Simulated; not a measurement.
# Sr2CoClO2, a composed functional: a self-consistent calculation at fixed positions

Program: an electronic-structure code (development build), plane waves with its own PAW datasets. The cell is a known structure type with other elements put in, at an estimated volume. It was generated, and needn't be a real material.

## Input

Lengths are in Å, energies in eV and positions fractional. Keys for the starting density, mixing and convergence are left out.

```yaml
crystal:
  lattice:
    - [1.94995289, 3.37741452, 0.0]
    - [-1.94995289, 3.37741452, 0.0]
    - [-1.94995289, 1.12580154, 9.21169683]
  atoms:
    - { symbol: Sr, position: [0.7467, 0.5066, 0.2401] }
    - { symbol: Sr, position: [0.2533, 0.4934, 0.7599] }
    - { symbol: Co, position: [0.5, 0.0, 0.5], spin: 3.0 }
    - { symbol: Cl, position: [0.0, 0.0, 0.0] }
    - { symbol: O, position: [0.436, 0.128, 0.308] }
    - { symbol: O, position: [0.564, 0.872, 0.692] }
kpoints:
  mp_grid: { grid: [3, 3, 1], shift: [0, 0, 0] }
magnetization:
  spin_polarized: true
scf:
  occupations: { method: fermi_dirac }
hamiltonian:
  pseudopotentials: { kind: paw }
  xc:
    exchange: pbe
    correlation: pbe
    exx: { coeff: 0.117, omega: 0.203 }
total_charge: -1
basis:
  ecutwfc: 420
```

## Result

The hybrid ran on the mesh above. Its free energy and density were then corrected to a 5×6×2 mesh, by adding the change that a PBE run showed between the two meshes.

- Free energy: -14428.5323 eV per cell, -2404.7554 eV per atom (its zero depends on the PAW datasets)
- Valence electrons: 57
- Spin: collinear
- Total spin moment of the cell: about 1.1 μB

Electrons near each atom are the smooth valence density's integral over a sphere (radii in Å: Sr 1.40, Co 1.39, Cl 1.28, O 0.95). The spheres may overlap, only waves up to 11 Å⁻¹ are summed, and the values aren't ionic charges. The spin moments are the program's own, from other spheres that don't overlap.

| Atom | Electrons | Spin moment, μB |
|---|---|---|
| Sr 1 | 8.27 | -0.01 |
| Sr 2 | 8.27 | -0.01 |
| Co 3 | 17.42 | 1.16 |
| Cl 4 | 6.31 | 0.00 |
| O 5 | 5.81 | 0.01 |
| O 6 | 5.81 | 0.01 |

Long-wave Fourier components of the smooth valence density, as its integral over the cell times exp(-iG·r), in electrons:

| h k l | d, Å | Re | Im |
|---|---|---|---|
| 0 0 1 | 9.212 | -13.2 | 0.00 |
| 0 0 2 | 4.606 | -1.56 | 0.00 |
| 1 0 0 | 3.353 | -18.4 | 0.00 |
| 0 1 1 | 3.353 | -18.4 | 0.00 |
| 1 1 0 | 3.353 | -18.4 | 0.00 |
| 0 1 0 | 3.281 | 13.4 | 0.00 |
| 1 0 -1 | 3.281 | 13.4 | 0.00 |
| 1 1 1 | 3.281 | 13.5 | 0.00 |
| 0 0 3 | 3.071 | -2.96 | 0.00 |
| 0 1 2 | 3.034 | 25.3 | 0.00 |
| 1 0 1 | 3.034 | 25.3 | 0.00 |
| 1 1 -1 | 3.034 | 25.3 | 0.00 |
| 0 1 -1 | 2.882 | -5.97 | 0.00 |
| 1 0 -2 | 2.882 | -5.97 | 0.00 |

This state isn't known to be the ground state.
